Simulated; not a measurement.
# Cr2Bi4, PBE: a self-consistent calculation at fixed positions

Program: an electronic-structure code (development build), plane waves with its own PAW datasets. The cell is a known structure type with other elements put in, then strained and with its atoms displaced. It was generated, and needn't be a real material.

## Input

Lengths are in Å, energies in eV and positions fractional. Keys for the starting density, mixing and convergence are left out.

```yaml
crystal:
  lattice:
    - [5.84462, 0.114663, 0.075544]
    - [0.130762, 7.119852, -0.053987]
    - [0.041003, -0.025695, 3.416755]
  atoms:
    - { symbol: Cr, position: [0.999242, 0.994369, 0.014964] }
    - { symbol: Cr, position: [0.505756, 0.502641, 0.505956] }
    - { symbol: Bi, position: [0.177317, 0.362298, 0.995846] }
    - { symbol: Bi, position: [0.826447, 0.628098, 0.000473] }
    - { symbol: Bi, position: [0.672926, 0.134289, 0.513815] }
    - { symbol: Bi, position: [0.323703, 0.869191, 0.509228] }
kpoints:
  mp_grid: { grid: [3, 3, 5], shift: [0.5, 0.5, 0.0] }
magnetization:
  spin_polarized: false
scf:
  occupations: { method: fermi_dirac }
  lower_state_search: "off"
hamiltonian:
  pseudopotentials: { kind: paw }
  xc: pbe
basis:
  ecutwfc: 420
```

## Result

- Free energy: -56337.6108 eV per cell, -9389.6018 eV per atom (its zero depends on the PAW datasets)
- Energy extrapolated to zero smearing: -56337.4475 eV per cell
- Valence electrons: 88
- k-points at the start of the run: 23
- Spin: not polarised

Electrons near each atom are the smooth valence density's integral over a sphere (radii in Å: Cr 1.40, Bi 1.40). The spheres may overlap, only waves up to 11 Å⁻¹ are summed, and the values aren't ionic charges.

| Atom | Electrons |
|---|---|
| Cr 1 | 13.32 |
| Cr 2 | 13.29 |
| Bi 3 | 12.98 |
| Bi 4 | 13.01 |
| Bi 5 | 12.99 |
| Bi 6 | 13.01 |

Long-wave Fourier components of the smooth valence density, as its integral over the cell times exp(-iG·r), in electrons:

| h k l | d, Å | Re | Im |
|---|---|---|---|
| 0 1 0 | 7.115 | 0.04 | -0.05 |
| 1 0 0 | 5.840 | -0.10 | 0.26 |
| 1 1 0 | 4.601 | 9.66 | -0.55 |
| 1 -1 0 | 4.432 | 9.77 | -1.36 |
| 0 2 0 | 3.558 | 17.1 | 0.32 |
| 0 0 1 | 3.416 | 0.02 | 0.94 |
| 0 1 -1 | 3.098 | -3.18 | 0.55 |
| 1 2 0 | 3.091 | 28.9 | 1.87 |
| 0 1 1 | 3.060 | -2.28 | -0.63 |
| 1 -2 0 | 2.988 | -27.9 | 0.05 |
| 1 0 1 | 2.982 | 32.9 | -1.97 |
| 2 0 0 | 2.920 | 0.27 | -0.57 |
| 1 0 -1 | 2.916 | 32.2 | 1.34 |
| 1 1 1 | 2.756 | -19.0 | 0.29 |

This state isn't known to be the ground state.
